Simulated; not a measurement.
# Fe4P2O10, PBE +U: a self-consistent calculation at fixed positions

Program: an electronic-structure code (development build), plane waves with its own PAW datasets. The cell matches entry 1545074 of the Crystallography Open Database, at 0.991 times its volume per atom.

## Input

Lengths are in Å, energies in eV and positions fractional. Keys for the starting density, mixing and convergence are left out.

```yaml
crystal:
  lattice:
    - [-2.66003641, 2.66003641, 6.20990884]
    - [2.66003641, -2.66003641, 6.20990884]
    - [2.66003641, 2.66003641, -6.20990884]
  atoms:
    - { symbol: Fe, position: [0.5, 0.5, 0.0] }
    - { symbol: Fe, position: [0.5, 0.0, 0.0] }
    - { symbol: Fe, position: [0.0, 0.5, 0.5] }
    - { symbol: Fe, position: [0.5, 0.5, 0.5] }
    - { symbol: P, position: [0.875, 0.125, 0.75] }
    - { symbol: P, position: [0.125, 0.875, 0.25] }
    - { symbol: O, position: [0.3025, 0.8075, 0.495] }
    - { symbol: O, position: [0.8075, 0.8125, 0.505] }
    - { symbol: O, position: [0.8125, 0.8075, 0.005] }
    - { symbol: O, position: [0.8075, 0.3025, 0.995] }
    - { symbol: O, position: [0.6975, 0.1925, 0.505] }
    - { symbol: O, position: [0.1925, 0.6975, 0.005] }
    - { symbol: O, position: [0.1875, 0.1925, 0.995] }
    - { symbol: O, position: [0.1925, 0.1875, 0.495] }
    - { symbol: O, position: [0.625, 0.375, 0.25] }
    - { symbol: O, position: [0.375, 0.625, 0.75] }
kpoints:
  mp_grid: { grid: [4, 4, 5], shift: [0.5, 0.5, 0.0] }
magnetization:
  spin_polarized: true
scf:
  occupations: { method: fermi_dirac, width: 0.0237 }
hamiltonian:
  pseudopotentials: { kind: paw }
  xc: pbe
  hubbard:
    projectors: all-electron-ortho-atomic
    sites: [{ species: Fe, l: d, u_eff: 3.84 }]
basis:
  ecutwfc: 420
```

## Result

- Free energy: -25103.3518 eV per cell, -1568.9595 eV per atom (its zero depends on the PAW datasets)
- Energy extrapolated to zero smearing: -25103.3513 eV per cell
- Valence electrons: 134
- k-points at the start of the run: 40 (the crystal's symmetry wasn't imposed)
- Spin: collinear
- Total spin moment of the cell: about 0.0 μB

Electrons near each atom are the smooth valence density's integral over a sphere (radii in Å: Fe 1.40, P 1.39, O 0.95). The spheres may overlap, only waves up to 11 Å⁻¹ are summed, and the values aren't ionic charges. The spin moments are the program's own, from other spheres that don't overlap.

| Atom | Electrons | Spin moment, μB |
|---|---|---|
| Fe 1 | 15.79 | -3.61 |
| Fe 2 | 15.72 | 3.78 |
| Fe 3 | 15.72 | -3.78 |
| Fe 4 | 15.79 | 3.61 |
| P 5 | 9.50 | 0.00 |
| P 6 | 9.50 | 0.00 |
| O 7 | 5.95 | 0.07 |
| O 8 | 5.95 | -0.07 |
| O 9 | 5.95 | 0.07 |
| O 10 | 5.95 | -0.07 |
| O 11 | 5.95 | 0.07 |
| O 12 | 5.95 | -0.07 |
| O 13 | 5.95 | 0.07 |
| O 14 | 5.95 | -0.07 |
| O 15 | 5.73 | 0.00 |
| O 16 | 5.73 | 0.00 |

Long-wave Fourier components of the smooth valence density, as its integral over the cell times exp(-iG·r), in electrons:

| h k l | d, Å | Re | Im |
|---|---|---|---|
| 0 1 0 | 4.890 | -22.3 | 0.00 |
| 0 1 -1 | 4.890 | 22.2 | 0.00 |
| 1 0 0 | 4.890 | -22.3 | 0.00 |
| 1 0 -1 | 4.890 | -22.2 | 0.00 |
| 1 -1 0 | 3.762 | 0.11 | 0.00 |
| 1 2 -2 | 3.267 | -35.7 | 0.00 |
| 1 2 -1 | 3.267 | -35.5 | 0.00 |
| 2 1 -2 | 3.267 | -35.7 | 0.00 |
| 2 1 -1 | 3.267 | 35.5 | 0.00 |
| 0 2 -1 | 3.217 | -13.7 | 0.00 |
| 1 1 0 | 3.217 | 13.8 | 0.00 |
| 1 1 -2 | 3.217 | -13.6 | 0.00 |
| 2 0 -1 | 3.217 | 13.7 | 0.00 |
| 2 2 -2 | 3.105 | 37.7 | 0.00 |

This state isn't known to be the ground state.
